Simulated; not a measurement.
# ZnP2Rb4, a composed functional: a self-consistent calculation at fixed positions

Program: an electronic-structure code (development build), plane waves with its own PAW datasets. The cell is a known structure type with other elements put in, at an estimated volume, with no exact symmetry. It was generated, and needn't be a real material.

## Input

Lengths are in Å, energies in eV and positions fractional. Keys for the starting density, mixing and convergence are left out.

```yaml
crystal:
  lattice:
    - [5.69630103, -0.09052131, -0.06593932]
    - [-2.9265443, 5.04568827, 0.02104324]
    - [-0.04902627, -3.35476997, 8.81037696]
  atoms:
    - { symbol: Zn, position: [0.9967, 0.983328, 0.008269] }
    - { symbol: P, position: [0.094984, 0.19303, 0.253147] }
    - { symbol: P, position: [0.899935, 0.837036, 0.752513] }
    - { symbol: Rb, position: [0.378566, 0.769819, 0.153559] }
    - { symbol: Rb, position: [0.59898, 0.209442, 0.824298] }
    - { symbol: Rb, position: [0.216486, 0.414209, 0.624197] }
    - { symbol: Rb, position: [0.792897, 0.596816, 0.381308] }
kpoints:
  mp_grid: { grid: [4, 4, 2], shift: [0.0, 0.0, 0.0] }
magnetization:
  spin_polarized: false
scf:
  occupations: { method: fermi_dirac }
  lower_state_search: "off"
hamiltonian:
  pseudopotentials: { kind: paw }
  xc: { exchange: { rpbe: 0.22, slater: 0.78 }, correlation: pbe }
basis:
  ecutwfc: 420
```

## Result

- Free energy: -17324.1474 eV per cell, -2474.8782 eV per atom (its zero depends on the PAW datasets)
- Energy extrapolated to zero smearing: -17324.1427 eV per cell
- Valence electrons: 58
- k-points at the start of the run: 20
- Spin: not polarised

Electrons near each atom are the smooth valence density's integral over a sphere (radii in Å: Zn 1.40, P 1.39, Rb 1.40). The spheres may overlap, only waves up to 11 Å⁻¹ are summed, and the values aren't ionic charges.

| Atom | Electrons |
|---|---|
| Zn 1 | 11.47 |
| P 2 | 4.41 |
| P 3 | 4.35 |
| Rb 4 | 7.46 |
| Rb 5 | 7.47 |
| Rb 6 | 7.47 |
| Rb 7 | 7.46 |

Long-wave Fourier components of the smooth valence density, as its integral over the cell times exp(-iG·r), in electrons:

| h k l | d, Å | Re | Im |
|---|---|---|---|
| 0 0 1 | 8.801 | 7.99 | 0.18 |
| 1 -1 0 | 4.944 | 11.0 | -0.19 |
| 0 1 -1 | 4.916 | 10.2 | 1.10 |
| 1 0 0 | 4.781 | 9.46 | -0.46 |
| 0 1 0 | 4.666 | 5.01 | 1.27 |
| 1 -1 1 | 4.661 | 4.20 | -0.77 |
| 1 0 -1 | 4.612 | 5.52 | 0.98 |
| 0 0 2 | 4.400 | -2.19 | -1.60 |
| 1 -1 -1 | 4.028 | 0.80 | 0.13 |
| 0 1 -2 | 3.995 | 1.75 | 2.90 |
| 1 0 1 | 3.883 | 1.38 | -1.99 |
| 1 0 -2 | 3.625 | 24.5 | 0.33 |
| 0 1 1 | 3.620 | 24.2 | 1.74 |
| 1 -1 2 | 3.605 | 23.7 | -0.95 |

This state isn't known to be the ground state.
